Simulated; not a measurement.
# Cs2I6Au2, r2SCAN: a self-consistent calculation at fixed positions

Program: an electronic-structure code (development build), plane waves with its own PAW datasets. The cell is a known structure type with other elements put in, at an estimated volume, with no exact symmetry. It was generated, and needn't be a real material.

## Input

Lengths are in Å, energies in eV and positions fractional. Keys for the starting density, mixing and convergence are left out.

```yaml
crystal:
  lattice:
    - [4.03839168, 7.1624388, -0.12197386]
    - [-3.98832132, 7.13353102, -0.16912357]
    - [0.0393145, -0.14013667, 6.73473063]
  atoms:
    - { symbol: Cs, position: [0.322606, 0.303984, 0.265107] }
    - { symbol: Cs, position: [0.671382, 0.667748, 0.772407] }
    - { symbol: I, position: [0.187129, 0.639209, 0.754633] }
    - { symbol: I, position: [0.31838, 0.881498, 0.296931] }
    - { symbol: I, position: [0.174649, 0.165528, 0.785307] }
    - { symbol: I, position: [0.844031, 0.303113, 0.246824] }
    - { symbol: I, position: [0.704042, 0.168426, 0.755853] }
    - { symbol: I, position: [0.805802, 0.825338, 0.254213] }
    - { symbol: Au, position: [0.993129, 0.030289, 0.001369] }
    - { symbol: Au, position: [0.025485, 0.998179, 0.549127] }
kpoints:
  mp_grid: { grid: [3, 3, 3], shift: [0.5, 0.0, 0.5] }
magnetization:
  spin_polarized: false
scf:
  occupations: { method: methfessel_paxton, width: 0.2803 }
  lower_state_search: "off"
hamiltonian:
  pseudopotentials: { kind: paw }
  xc: r2scan
basis:
  ecutwfc: 500
```

## Result

- Free energy: -82872.4950 eV per cell, -8287.2495 eV per atom (its zero depends on the PAW datasets)
- Energy extrapolated to zero smearing: -82872.4957 eV per cell
- Valence electrons: 158
- k-points at the start of the run: 14
- Spin: not polarised

Electrons near each atom are the smooth valence density's integral over a sphere (radii in Å: Cs 1.40, I 1.40, Au 1.40). The spheres may overlap, only waves up to 11 Å⁻¹ are summed, and the values aren't ionic charges.

| Atom | Electrons |
|---|---|
| Cs 1 | 6.68 |
| Cs 2 | 6.67 |
| I 3 | 15.07 |
| I 4 | 15.12 |
| I 5 | 15.17 |
| I 6 | 15.20 |
| I 7 | 15.17 |
| I 8 | 15.08 |
| Au 9 | 17.93 |
| Au 10 | 17.84 |

Long-wave Fourier components of the smooth valence density, as the integral over the cell of the density times exp(-iG·r), in electrons:

| h k l | d, Å | Re | Im |
|---|---|---|---|
| 1 1 0 | 7.143 | 38.3 | -9.84 |
| 1 0 0 | 7.020 | 43.6 | -1.98 |
| 0 1 0 | 6.975 | 46.8 | -8.68 |
| 0 0 1 | 6.730 | 0.94 | 5.16 |
| 1 1 -1 | 5.003 | 13.3 | -11.0 |
| 0 1 -1 | 4.919 | -12.3 | -4.90 |
| 1 0 -1 | 4.882 | -10.8 | 0.23 |
| 1 0 1 | 4.835 | 18.5 | 10.1 |
| 1 1 1 | 4.801 | -15.7 | 11.5 |
| 0 1 1 | 4.771 | 9.36 | -10.9 |
| 2 1 0 | 4.109 | 14.5 | -1.52 |
| 1 2 0 | 4.082 | 10.8 | -23.8 |
| 1 -1 0 | 4.013 | 14.4 | 5.90 |
| 2 2 0 | 3.572 | -1.57 | -6.19 |

This state isn't known to be the ground state.
